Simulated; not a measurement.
# P2Ni2Eu, PBE: a self-consistent calculation at fixed positions

Program: an electronic-structure code (development build), plane waves with its own PAW datasets. The cell matches entry 1527591 of the Crystallography Open Database, at 0.964 times its volume per atom.

## Input

Lengths are in Å, energies in eV and positions fractional. Keys for the starting density, mixing and convergence are left out.

```yaml
crystal:
  lattice:
    - [-1.94495325, 1.94495325, 4.6766791]
    - [1.94495325, -1.94495325, 4.6766791]
    - [1.94495325, 1.94495325, -4.6766791]
  atoms:
    - { symbol: P, position: [0.3748, 0.3748, 0.0] }
    - { symbol: P, position: [0.6252, 0.6252, 0.0] }
    - { symbol: Ni, position: [0.75, 0.25, 0.5] }
    - { symbol: Ni, position: [0.25, 0.75, 0.5] }
    - { symbol: Eu, position: [0.0, 0.0, 0.0] }
kpoints:
  mp_grid: { grid: [5, 5, 6], shift: [0.5, 0.5, 0.0] }
magnetization:
  spin_polarized: true
scf:
  occupations: { method: fermi_dirac, width: 0.0183 }
hamiltonian:
  pseudopotentials: { kind: paw }
  xc: pbe
basis:
  ecutwfc: 420
```

## Result

- Free energy: -21961.8921 eV per cell, -4392.3784 eV per atom (its zero depends on the PAW datasets)
- Energy extrapolated to zero smearing: -21961.8902 eV per cell
- Valence electrons: 63
- k-points at the start of the run: 48
- Spin: collinear
- Total spin moment of the cell: about 6.6 μB

Electrons near each atom are the smooth valence density's integral over a sphere (radii in Å: P 1.39, Ni 1.38, Eu 1.40). The spheres may overlap, only waves up to 11 Å⁻¹ are summed, and the values aren't ionic charges. The spin moments are the program's own, from other spheres that don't overlap.

| Atom | Electrons | Spin moment, μB |
|---|---|---|
| P 1 | 5.02 | -0.02 |
| P 2 | 5.02 | -0.02 |
| Ni 3 | 18.21 | -0.03 |
| Ni 4 | 18.21 | -0.03 |
| Eu 5 | 14.95 | 6.52 |

Long-wave Fourier components of the smooth valence density, as its integral over the cell times exp(-iG·r), in electrons:

| h k l | d, Å | Re | Im |
|---|---|---|---|
| 1 1 -1 | 4.677 | -18.7 | 0.00 |
| 1 0 -1 | 3.592 | 7.75 | 0.00 |
| 0 1 0 | 3.592 | 7.75 | 0.00 |
| 0 1 -1 | 3.592 | 7.75 | 0.00 |
| 1 0 0 | 3.592 | 7.75 | 0.00 |
| 1 -1 0 | 2.751 | -14.4 | 0.00 |
| 0 0 1 | 2.751 | -14.4 | 0.00 |
| 2 1 -2 | 2.433 | 9.17 | 0.00 |
| 1 2 -2 | 2.433 | 9.17 | 0.00 |
| 1 2 -1 | 2.433 | 9.17 | 0.00 |
| 2 1 -1 | 2.433 | 9.17 | 0.00 |
| 0 2 -1 | 2.371 | 31.3 | 0.00 |
| 1 1 0 | 2.371 | 31.3 | 0.00 |
| 1 1 -2 | 2.371 | 31.3 | 0.00 |

This state isn't known to be the ground state.
